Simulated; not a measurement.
# TiO3Y, PBE: a self-consistent calculation at fixed positions

Program: an electronic-structure code (development build), plane waves with its own PAW datasets. The cell is a known structure type with other elements put in, at an estimated volume. It was generated, and needn't be a real material.

## Input

Lengths are in Å, energies in eV and positions fractional. Keys for the starting density, mixing and convergence are left out.

```yaml
crystal:
  lattice:
    - [4.01885863, 0.0, 0.0]
    - [0.0, 4.01885863, 0.0]
    - [0.0, 0.0, 4.01885863]
  atoms:
    - { symbol: Ti, position: [0.0, 0.0, 0.0], spin: 1.0 }
    - { symbol: O, position: [0.5, 0.0, 0.0] }
    - { symbol: O, position: [0.0, 0.5, 0.0] }
    - { symbol: O, position: [0.0, 0.0, 0.5] }
    - { symbol: "Y", position: [0.5, 0.5, 0.5] }
kpoints:
  mp_grid: { grid: [5, 5, 5], shift: [0.0, 0.0, 0.0] }
magnetization:
  spin_polarized: true
scf:
  occupations: { method: fermi_dirac, width: 0.0896 }
hamiltonian:
  pseudopotentials: { kind: paw }
  xc: pbe
basis:
  ecutwfc: 420
```

## Result

- Free energy: -8057.6781 eV per cell, -1611.5356 eV per atom (its zero depends on the PAW datasets)
- Energy extrapolated to zero smearing: -8057.6386 eV per cell
- Valence electrons: 41
- k-points at the start of the run: 10
- Spin: collinear, with every site's spin moment under 0.01 μB

Electrons near each atom are the smooth valence density's integral over a sphere (radii in Å: Ti 1.40, O 0.95, Y 1.40). The spheres may overlap, only waves up to 11 Å⁻¹ are summed, and the values aren't ionic charges.

| Atom | Electrons |
|---|---|
| Ti 1 | 11.74 |
| O 2 | 5.67 |
| O 3 | 5.67 |
| O 4 | 5.67 |
| Y 5 | 8.58 |

Long-wave Fourier components of the smooth valence density, as the integral over the cell of the density times exp(-iG·r), in electrons:

| h k l | d, Å | Re | Im |
|---|---|---|---|
| 0 0 1 | 4.019 | 7.15 | 0.00 |
| 0 1 0 | 4.019 | 7.15 | 0.00 |
| 1 0 0 | 4.019 | 7.15 | 0.00 |
| 0 1 1 | 2.842 | 7.44 | 0.00 |
| 0 1 -1 | 2.842 | 7.44 | 0.00 |
| 1 0 1 | 2.842 | 7.44 | 0.00 |
| 1 0 -1 | 2.842 | 7.44 | 0.00 |
| 1 1 0 | 2.842 | 7.44 | 0.00 |
| 1 -1 0 | 2.842 | 7.44 | 0.00 |
| 1 1 1 | 2.320 | -8.87 | 0.00 |
| 1 1 -1 | 2.320 | -8.87 | 0.00 |
| 1 -1 1 | 2.320 | -8.87 | 0.00 |
| 1 -1 -1 | 2.320 | -8.87 | 0.00 |
| 0 0 2 | 2.009 | 16.8 | 0.00 |

This state isn't known to be the ground state.
